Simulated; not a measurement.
# Be2Co2, PBEsol +U: a self-consistent calculation at fixed positions

Program: an electronic-structure code (development build), plane waves with its own PAW datasets. The cell is strained, with displaced atoms. It was generated, and needn't be a real material.

## Input

Lengths are in Å, energies in eV and positions fractional. Keys for the starting density, mixing and convergence are left out.

```yaml
crystal:
  lattice:
    - [5.210231, 0.043643, 0.100273]
    - [0.021821, 2.608365, -0.010763]
    - [0.050137, -0.010763, 2.630275]
  atoms:
    - { symbol: Be, position: [0.013418, 0.004253, 0.006284] }
    - { symbol: Be, position: [0.499354, 0.00167, 0.987623] }
    - { symbol: Co, position: [0.237213, 0.458037, 0.50873] }
    - { symbol: Co, position: [0.726541, 0.530627, 0.514736] }
kpoints:
  mp_grid: { grid: [4, 7, 7], shift: [0.0, 0.5, 0.5] }
magnetization:
  spin_polarized: false
scf:
  occupations: { method: fermi_dirac }
  lower_state_search: "off"
hamiltonian:
  pseudopotentials: { kind: paw }
  xc: pbesol
  hubbard:
    projectors: all-electron-ortho-atomic
    sites: [{ species: Co, l: d, u_eff: 2.62 }]
basis:
  ecutwfc: 420
```

## Result

- Free energy: -10363.9864 eV per cell, -2590.9966 eV per atom (its zero depends on the PAW datasets)
- Energy extrapolated to zero smearing: -10363.9305 eV per cell
- Valence electrons: 38
- k-points at the start of the run: 99
- Spin: not polarised

Electrons near each atom are the smooth valence density's integral over a sphere (radii in Å: Be 1.31, Co 1.39). The spheres may overlap, only waves up to 11 Å⁻¹ are summed, and the values aren't ionic charges.

| Atom | Electrons |
|---|---|
| Be 1 | 2.53 |
| Be 2 | 2.65 |
| Co 3 | 17.29 |
| Co 4 | 17.18 |

Eigenvalues of the Hubbard occupation matrices (for one spin):

- Co 3 3d: 0.72 0.72 0.90 0.90 0.91
- Co 4 3d: 0.71 0.72 0.89 0.90 0.90

Long-wave Fourier components of the smooth valence density, as its integral over the cell times exp(-iG·r), in electrons:

| h k l | d, Å | Re | Im |
|---|---|---|---|
| 1 0 0 | 5.207 | -1.03 | -0.24 |
| 0 0 1 | 2.629 | -22.6 | 1.77 |
| 0 1 0 | 2.608 | -21.9 | -0.84 |
| 2 0 0 | 2.603 | -21.9 | -5.38 |
| 1 0 1 | 2.384 | 0.31 | -0.05 |
| 1 1 0 | 2.348 | -4.18 | -0.67 |
| 1 -1 0 | 2.316 | 5.57 | 0.43 |
| 1 0 -1 | 2.311 | 1.11 | 0.22 |
| 2 0 1 | 1.886 | 17.9 | 2.77 |
| 0 1 -1 | 1.859 | 17.4 | 1.90 |
| 2 1 0 | 1.858 | 17.0 | 4.57 |
| 0 1 1 | 1.843 | 17.2 | -0.65 |
| 2 -1 0 | 1.827 | 16.5 | 3.19 |
| 2 0 -1 | 1.815 | 16.6 | 5.14 |

This state isn't known to be the ground state.
